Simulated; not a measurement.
# Y8As8, r2SCAN: a self-consistent calculation at fixed positions

Program: an electronic-structure code (development build), plane waves with its own PAW datasets. The cell is a slab in vacuum. It was generated, and needn't be a real material.

## Input

Lengths are in Å, energies in eV and positions fractional. Keys for the starting density, mixing and convergence are left out.

```yaml
crystal:
  lattice:
    - [4.07405, 0.0, 0.0]
    - [2.045308, 3.480187, 0.0]
    - [0.0, 0.0, 34.534208]
  atoms:
    - { symbol: "Y", position: [0.015725, 0.152991, 0.027843] }
    - { symbol: "Y", position: [0.469316, 0.292852, 0.111185] }
    - { symbol: "Y", position: [0.741047, 0.705664, 0.208947] }
    - { symbol: "Y", position: [0.149596, 0.988833, 0.311276] }
    - { symbol: "Y", position: [0.380525, 0.368148, 0.411303] }
    - { symbol: "Y", position: [0.857631, 0.573223, 0.505918] }
    - { symbol: "Y", position: [0.201549, 0.974782, 0.597814] }
    - { symbol: "Y", position: [0.521263, 0.230849, 0.699409] }
    - { symbol: As, position: [0.805914, 0.727507, 0.072679] }
    - { symbol: As, position: [0.023731, 0.075356, 0.17033] }
    - { symbol: As, position: [0.510512, 0.323927, 0.270825] }
    - { symbol: As, position: [0.877737, 0.623681, 0.359307] }
    - { symbol: As, position: [0.216769, 0.930767, 0.453477] }
    - { symbol: As, position: [0.53379, 0.250643, 0.561116] }
    - { symbol: As, position: [0.883663, 0.580187, 0.646827] }
    - { symbol: As, position: [0.262376, 0.862181, 0.753052] }
kpoints:
  mp_grid: { grid: [5, 5, 1], shift: [0.5, 0.5, 0.0] }
magnetization:
  spin_polarized: false
scf:
  occupations: { method: fermi_dirac }
  lower_state_search: "off"
hamiltonian:
  pseudopotentials: { kind: paw }
  xc: r2scan
basis:
  ecutwfc: 500
```

## Result

- Free energy: -69813.2275 eV per cell, -4363.3267 eV per atom (its zero depends on the PAW datasets)
- Energy extrapolated to zero smearing: -69813.1140 eV per cell
- Valence electrons: 208
- k-points at the start of the run: 13
- Spin: not polarised

Electrons near each atom are the smooth valence density's integral over a sphere (radii in Å: Y 1.40, As 1.40). The spheres may overlap, only waves up to 11 Å⁻¹ are summed, and the values aren't ionic charges.

| Atom | Electrons |
|---|---|
| Y 1 | 8.89 |
| Y 2 | 9.05 |
| Y 3 | 8.91 |
| Y 4 | 8.98 |
| Y 5 | 9.09 |
| Y 6 | 8.76 |
| Y 7 | 9.06 |
| Y 8 | 8.78 |
| As 9 | 14.65 |
| As 10 | 14.41 |
| As 11 | 14.32 |
| As 12 | 14.36 |
| As 13 | 14.46 |
| As 14 | 14.47 |
| As 15 | 14.28 |
| As 16 | 13.80 |

Long-wave Fourier components of the smooth valence density, as its integral over the cell times exp(-iG·r), in electrons:

| h k l | d, Å | Re | Im |
|---|---|---|---|
| 0 0 1 | 34.534 | -42.5 | -36.2 |
| 0 0 2 | 17.267 | -6.79 | -41.2 |
| 0 0 3 | 11.511 | 12.2 | -21.5 |
| 0 0 4 | 8.634 | 0.11 | -9.92 |
| 0 0 5 | 6.907 | -2.25 | -2.31 |
| 0 0 6 | 5.756 | -14.9 | -4.34 |
| 0 0 7 | 4.934 | -0.52 | -22.1 |
| 0 0 8 | 4.317 | -10.6 | -4.68 |
| 0 0 9 | 3.837 | -0.87 | 10.1 |
| 1 1 0 | 3.520 | -2.49 | -4.41 |
| 1 0 0 | 3.512 | 8.98 | -0.01 |
| 1 1 1 | 3.502 | 8.13 | -1.22 |
| 1 1 -1 | 3.502 | -2.94 | -2.32 |
| 1 0 1 | 3.494 | 19.8 | 4.57 |

This state isn't known to be the ground state.
